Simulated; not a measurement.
# S8Y4K2Cu2, r2SCAN: a self-consistent calculation at fixed positions

Program: an electronic-structure code (development build), plane waves with its own PAW datasets. The cell matches entry 1533259 of the Crystallography Open Database, at 1.040 times its volume per atom.

## Input

Lengths are in Å, energies in eV and positions fractional. Keys for the starting density, mixing and convergence are left out.

```yaml
crystal:
  lattice:
    - [3.999949, 0.0, 0.0]
    - [1.999974, -6.761155, 0.0]
    - [0.0, 0.0, -13.849602]
  atoms:
    - { symbol: S, position: [0.26425, 0.4715, 0.38935] }
    - { symbol: S, position: [0.73575, 0.5285, 0.88935] }
    - { symbol: S, position: [0.73575, 0.5285, 0.61065] }
    - { symbol: S, position: [0.26425, 0.4715, 0.11065] }
    - { symbol: "Y", position: [0.36578, 0.26844, 0.93685] }
    - { symbol: "Y", position: [0.63422, 0.73156, 0.43685] }
    - { symbol: "Y", position: [0.63422, 0.73156, 0.06315] }
    - { symbol: "Y", position: [0.36578, 0.26844, 0.56315] }
    - { symbol: S, position: [0.0, 0.0, 0.0] }
    - { symbol: S, position: [0.0, 0.0, 0.5] }
    - { symbol: K, position: [0.11015, 0.7797, 0.75] }
    - { symbol: K, position: [0.88985, 0.2203, 0.25] }
    - { symbol: S, position: [0.43252, 0.13496, 0.75] }
    - { symbol: S, position: [0.56748, 0.86504, 0.25] }
    - { symbol: Cu, position: [0.83744, 0.32512, 0.75] }
    - { symbol: Cu, position: [0.16256, 0.67488, 0.25] }
kpoints:
  mp_grid: { grid: [5, 3, 2], shift: [0.0, 0.5, 0.0] }
magnetization:
  spin_polarized: false
scf:
  occupations: { method: fermi_dirac, width: 0.0409 }
  lower_state_search: "off"
hamiltonian:
  pseudopotentials: { kind: paw }
  xc: r2scan
basis:
  ecutwfc: 500
```

## Result

- Free energy: -39063.7370 eV per cell, -2441.4836 eV per atom (its zero depends on the PAW datasets)
- Energy extrapolated to zero smearing: -39063.7370 eV per cell
- Valence electrons: 148
- k-points at the start of the run: 16
- Spin: not polarised

Electrons near each atom are the smooth valence density's integral over a sphere (radii in Å: S 1.32, Y 1.40, K 1.40, Cu 1.40). The spheres may overlap, only waves up to 11 Å⁻¹ are summed, and the values aren't ionic charges.

| Atom | Electrons |
|---|---|
| S 1 | 5.46 |
| S 2 | 5.46 |
| S 3 | 5.46 |
| S 4 | 5.46 |
| Y 5 | 8.76 |
| Y 6 | 8.76 |
| Y 7 | 8.76 |
| Y 8 | 8.76 |
| S 9 | 5.37 |
| S 10 | 5.37 |
| K 11 | 7.85 |
| K 12 | 7.85 |
| S 13 | 5.45 |
| S 14 | 5.45 |
| Cu 15 | 18.64 |
| Cu 16 | 18.64 |

Long-wave Fourier components of the smooth valence density, as its integral over the cell times exp(-iG·r), in electrons:

| h k l | d, Å | Re | Im |
|---|---|---|---|
| 0 0 2 | 6.925 | -22.1 | 0.00 |
| 0 1 0 | 6.761 | -20.8 | 0.00 |
| 0 1 1 | 6.076 | 35.2 | 0.00 |
| 0 1 -1 | 6.076 | -35.2 | 0.00 |
| 0 1 2 | 4.838 | 10.1 | 0.00 |
| 0 1 -2 | 4.838 | 10.1 | 0.00 |
| 1 1 0 | 3.836 | 8.04 | 0.00 |
| 1 0 0 | 3.836 | 8.04 | 0.00 |
| 0 1 3 | 3.813 | -0.28 | 0.00 |
| 0 1 -3 | 3.813 | 0.28 | 0.00 |
| 1 1 1 | 3.696 | 18.2 | 0.00 |
| 1 1 -1 | 3.696 | -18.2 | 0.00 |
| 1 0 1 | 3.696 | -18.2 | 0.00 |
| 1 0 -1 | 3.696 | 18.2 | 0.00 |

This state isn't known to be the ground state.
